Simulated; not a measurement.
# Ge2Nb6, a composed functional: a self-consistent calculation at fixed positions

Program: an electronic-structure code (development build), plane waves with its own PAW datasets. The cell matches entry 4124630 of the Crystallography Open Database, at 1.029 times its volume per atom.

## Input

Lengths are in Å, energies in eV and positions fractional. Keys for the starting density, mixing and convergence are left out.

```yaml
crystal:
  lattice:
    - [5.217826, 0.0, 0.0]
    - [0.0, 5.217826, 0.0]
    - [0.0, 0.0, 5.217826]
  atoms:
    - { symbol: Ge, position: [0.0, 0.0, 0.0] }
    - { symbol: Ge, position: [0.5, 0.5, 0.5] }
    - { symbol: Nb, position: [0.25, 0.0, 0.5] }
    - { symbol: Nb, position: [0.5, 0.75, 0.0] }
    - { symbol: Nb, position: [0.75, 0.0, 0.5] }
    - { symbol: Nb, position: [0.5, 0.25, 0.0] }
    - { symbol: Nb, position: [0.0, 0.5, 0.75] }
    - { symbol: Nb, position: [0.0, 0.5, 0.25] }
kpoints:
  mp_grid: { grid: [2, 2, 2], shift: [0, 0, 0] }
magnetization:
  spin_polarized: false
scf:
  occupations: { method: fermi_dirac }
hamiltonian:
  pseudopotentials: { kind: paw }
  xc: { preset: r2scan0, exx: 0.329 }
basis:
  ecutwfc: 500
```

## Result

The hybrid ran on the mesh above. Its free energy and density were then corrected to a 4×4×4 mesh, by adding the change that an r2SCAN run showed between the two meshes.

- Free energy: -35980.0487 eV per cell, -4497.5061 eV per atom (its zero depends on the PAW datasets)
- Valence electrons: 106
- k-points at the start of the run: 4
- Spin: not polarised

Electrons near each atom are the smooth valence density's integral over a sphere (radii in Å: Ge 1.40, Nb 1.40). The spheres may overlap, only waves up to 11 Å⁻¹ are summed, and the values aren't ionic charges.

| Atom | Electrons |
|---|---|
| Ge 1 | 13.09 |
| Ge 2 | 13.09 |
| Nb 3 | 11.34 |
| Nb 4 | 11.34 |
| Nb 5 | 11.34 |
| Nb 6 | 11.34 |
| Nb 7 | 11.34 |
| Nb 8 | 11.34 |

Long-wave Fourier components of the smooth valence density, as its integral over the cell times exp(-iG·r), in electrons:

| h k l | d, Å | Re | Im |
|---|---|---|---|
| 0 1 1 | 3.690 | 4.94 | 0.00 |
| 0 1 -1 | 3.690 | 4.94 | 0.00 |
| 1 0 1 | 3.690 | 4.94 | 0.00 |
| 1 0 -1 | 3.690 | 4.94 | 0.00 |
| 1 1 0 | 3.690 | 4.94 | 0.00 |
| 1 -1 0 | 3.690 | 4.94 | 0.00 |
| 0 0 2 | 2.609 | 29.3 | 0.00 |
| 0 2 0 | 2.609 | 29.3 | 0.00 |
| 2 0 0 | 2.609 | 29.3 | 0.00 |
| 0 1 2 | 2.333 | 19.0 | 0.00 |
| 0 1 -2 | 2.333 | 19.0 | 0.00 |
| 0 2 1 | 2.333 | -19.0 | 0.00 |
| 0 2 -1 | 2.333 | -19.0 | 0.00 |
| 1 0 2 | 2.333 | -19.0 | 0.00 |

This state isn't known to be the ground state.
